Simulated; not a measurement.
# LaB6, LDA with spin-orbit coupling: a self-consistent calculation at fixed positions

Program: an electronic-structure code (development build), plane waves with its own PAW datasets. The cell is strained, with displaced atoms. It was generated, and needn't be a real material.

## Input

Lengths are in Å, energies in eV and positions fractional. Keys for the starting density, mixing and convergence are left out.

```yaml
crystal:
  lattice:
    - [4.108348, 0.031441, -0.027667]
    - [0.031441, 4.18597, -0.017732]
    - [-0.027667, -0.017732, 4.17293]
  atoms:
    - { symbol: La, position: [0.958558, 0.029958, 0.009686] }
    - { symbol: B, position: [0.193649, 0.496741, 0.515436] }
    - { symbol: B, position: [0.485427, 0.229416, 0.506949] }
    - { symbol: B, position: [0.824643, 0.486435, 0.522619] }
    - { symbol: B, position: [0.506869, 0.768201, 0.490555] }
    - { symbol: B, position: [0.472977, 0.493302, 0.214101] }
    - { symbol: B, position: [0.534392, 0.500161, 0.789214] }
kpoints:
  mp_grid: { grid: [5, 4, 4], shift: [0.0, 0.0, 0.0] }
magnetization:
  noncollinear: true
  spin_orbit: true
scf:
  occupations: { method: fermi_dirac }
hamiltonian:
  pseudopotentials: { kind: paw_fr }
  xc: lda
basis:
  ecutwfc: 420
```

## Result

- Free energy: -6982.2375 eV per cell, -997.4625 eV per atom (its zero depends on the PAW datasets)
- Energy extrapolated to zero smearing: -6982.2197 eV per cell
- Valence electrons: 29
- k-points at the start of the run: 42
- Spin: spinor wavefunctions, with every site's spin moment under 0.01 μB

Electrons near each atom are the smooth valence density's integral over a sphere (radii in Å: La 1.40, B 1.15). The spheres may overlap, only waves up to 11 Å⁻¹ are summed, and the values aren't ionic charges.

| Atom | Electrons |
|---|---|
| La 1 | 8.22 |
| B 2 | 3.86 |
| B 3 | 3.70 |
| B 4 | 3.74 |
| B 5 | 3.58 |
| B 6 | 3.60 |
| B 7 | 3.71 |

Long-wave Fourier components of the smooth valence density, as its integral over the cell times exp(-iG·r), in electrons:

| h k l | d, Å | Re | Im |
|---|---|---|---|
| 0 1 0 | 4.186 | -1.58 | -1.49 |
| 0 0 1 | 4.173 | -1.01 | 0.08 |
| 1 0 0 | 4.108 | -0.49 | 1.51 |
| 0 1 -1 | 2.967 | 5.58 | 0.00 |
| 1 1 0 | 2.954 | 5.02 | 0.27 |
| 1 0 -1 | 2.947 | 5.24 | 1.23 |
| 0 1 1 | 2.943 | 5.63 | -1.17 |
| 1 -1 0 | 2.910 | 4.73 | 1.66 |
| 1 0 1 | 2.908 | 4.12 | 1.13 |
| 1 1 -1 | 2.429 | 3.78 | 0.40 |
| 1 1 1 | 2.394 | 4.37 | -0.09 |
| 1 -1 -1 | 2.391 | 3.04 | 1.19 |
| 1 -1 1 | 2.383 | 4.08 | 0.67 |
| 0 2 0 | 2.093 | 2.87 | -0.42 |

This state isn't known to be the ground state.
